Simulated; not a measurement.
# Tl2HgSnSe4, PBEsol with spin-orbit coupling: a self-consistent calculation at fixed positions

Program: an electronic-structure code (development build), plane waves with its own PAW datasets. The cell is a known structure type with other elements put in, at an estimated volume. It was generated, and needn't be a real material.

## Input

Lengths are in Å, energies in eV and positions fractional. Keys for the starting density, mixing and convergence are left out.

```yaml
crystal:
  lattice:
    - [-3.971785, 3.971785, 3.385264]
    - [3.971785, -3.971785, 3.385264]
    - [3.971785, 3.971785, -3.385264]
  atoms:
    - { symbol: Tl, position: [0.5, 0.0, 0.5] }
    - { symbol: Tl, position: [0.0, 0.5, 0.5] }
    - { symbol: Hg, position: [0.5, 0.5, 0.0] }
    - { symbol: Sn, position: [0.0, 0.0, 0.0] }
    - { symbol: Se, position: [0.42321, 0.42321, 0.36514] }
    - { symbol: Se, position: [0.57679, 0.94193, 0.0] }
    - { symbol: Se, position: [0.05807, 0.05807, 0.63486] }
    - { symbol: Se, position: [0.94193, 0.57679, 0.0] }
kpoints:
  mp_grid: { grid: [4, 4, 3], shift: [0.0, 0.0, 0.5] }
magnetization:
  noncollinear: true
  spin_orbit: true
scf:
  occupations: { method: cold, width: 0.0342 }
hamiltonian:
  pseudopotentials: { kind: paw_fr }
  xc: pbesol
basis:
  ecutwfc: 420
```

## Result

- Free energy: -64020.8298 eV per cell, -8002.6037 eV per atom (its zero depends on the PAW datasets)
- Energy extrapolated to zero smearing: -64020.8298 eV per cell
- Valence electrons: 124
- k-points at the start of the run: 17
- Spin: spinor wavefunctions, with every site's spin moment under 0.01 μB

Electrons near each atom are the smooth valence density's integral over a sphere (radii in Å: Tl 1.40, Hg 1.40, Sn 1.40, Se 1.40). The spheres may overlap, only waves up to 11 Å⁻¹ are summed, and the values aren't ionic charges.

| Atom | Electrons |
|---|---|
| Tl 1 | 11.16 |
| Tl 2 | 11.16 |
| Hg 3 | 18.58 |
| Sn 4 | 12.22 |
| Se 5 | 14.91 |
| Se 6 | 14.91 |
| Se 7 | 14.91 |
| Se 8 | 14.91 |

Long-wave Fourier components of the smooth valence density, as its integral over the cell times exp(-iG·r), in electrons:

| h k l | d, Å | Re | Im |
|---|---|---|---|
| 0 0 1 | 5.617 | 17.2 | 0.00 |
| 1 -1 0 | 5.617 | 17.2 | 0.00 |
| 0 1 0 | 5.153 | -4.27 | 0.00 |
| 0 1 -1 | 5.153 | -4.27 | 0.00 |
| 1 0 0 | 5.153 | -4.27 | 0.00 |
| 1 0 -1 | 5.153 | -4.27 | 0.00 |
| 1 -1 1 | 3.972 | 9.08 | 0.00 |
| 1 -1 -1 | 3.972 | 9.08 | 0.00 |
| 1 1 -1 | 3.385 | -8.53 | 0.00 |
| 0 1 1 | 3.146 | -5.27 | 30.6 |
| 0 1 -2 | 3.146 | -5.27 | 30.6 |
| 1 0 1 | 3.146 | -5.27 | 30.6 |
| 1 0 -2 | 3.146 | -5.27 | 30.6 |
| 1 -2 0 | 3.146 | -5.27 | 30.6 |

This state isn't known to be the ground state.
